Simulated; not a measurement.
# In2LiRu, HSE06: a self-consistent calculation at fixed positions

Program: an electronic-structure code (development build), plane waves with its own PAW datasets. The cell is strained, with displaced atoms. It was generated, and needn't be a real material.

## Input

Lengths are in Å, energies in eV and positions fractional. Keys for the starting density, mixing and convergence are left out.

```yaml
crystal:
  lattice:
    - [0.020131, 3.180475, 3.179952]
    - [3.226011, -0.002974, 3.203057]
    - [3.202781, 3.18035, 0.020255]
  atoms:
    - { symbol: In, position: [0.244203, 0.255549, 0.280887] }
    - { symbol: In, position: [0.809254, 0.704668, 0.757855] }
    - { symbol: Li, position: [0.983112, 0.031543, 0.989318] }
    - { symbol: Ru, position: [0.500318, 0.495865, 0.491913] }
kpoints:
  mp_grid: { grid: [3, 3, 3], shift: [0, 0, 0] }
magnetization:
  spin_polarized: false
scf:
  occupations: { method: fermi_dirac }
hamiltonian:
  pseudopotentials: { kind: paw }
  xc: hse06
basis:
  ecutwfc: 420
```

## Result

The hybrid ran on the mesh above. Its free energy and density were then corrected to a 5×5×5 mesh, by adding the change that a PBE run showed between the two meshes.

- Free energy: -17288.8871 eV per cell, -4322.2218 eV per atom (its zero depends on the PAW datasets)
- Valence electrons: 45
- k-points at the start of the run: 14
- Spin: not polarised

Electrons near each atom are the smooth valence density's integral over a sphere (radii in Å: In 1.40, Li 1.40, Ru 1.40). The spheres may overlap, only waves up to 11 Å⁻¹ are summed, and the values aren't ionic charges.

| Atom | Electrons |
|---|---|
| In 1 | 11.67 |
| In 2 | 11.69 |
| Li 3 | 3.04 |
| Ru 4 | 15.33 |

Long-wave Fourier components of the smooth valence density, as its integral over the cell times exp(-iG·r), in electrons:

| h k l | d, Å | Re | Im |
|---|---|---|---|
| 0 1 0 | 3.701 | -12.2 | -1.08 |
| 1 1 1 | 3.697 | -8.85 | -1.03 |
| 1 0 0 | 3.666 | -5.80 | -0.37 |
| 0 0 1 | 3.666 | -10.6 | -0.30 |
| 0 1 1 | 3.204 | -3.32 | 0.49 |
| 1 0 1 | 3.182 | -2.94 | 5.39 |
| 1 1 0 | 3.181 | -3.68 | 0.75 |
| 1 2 1 | 2.273 | 19.6 | -0.08 |
| 1 -1 0 | 2.259 | 18.4 | -2.73 |
| 1 1 2 | 2.257 | 19.1 | -2.21 |
| 0 1 -1 | 2.251 | 19.2 | 2.13 |
| 2 1 1 | 2.249 | 18.7 | -2.94 |
| 1 0 -1 | 2.242 | 19.0 | -0.78 |
| 0 2 1 | 1.938 | -0.59 | -0.60 |

This state isn't known to be the ground state.
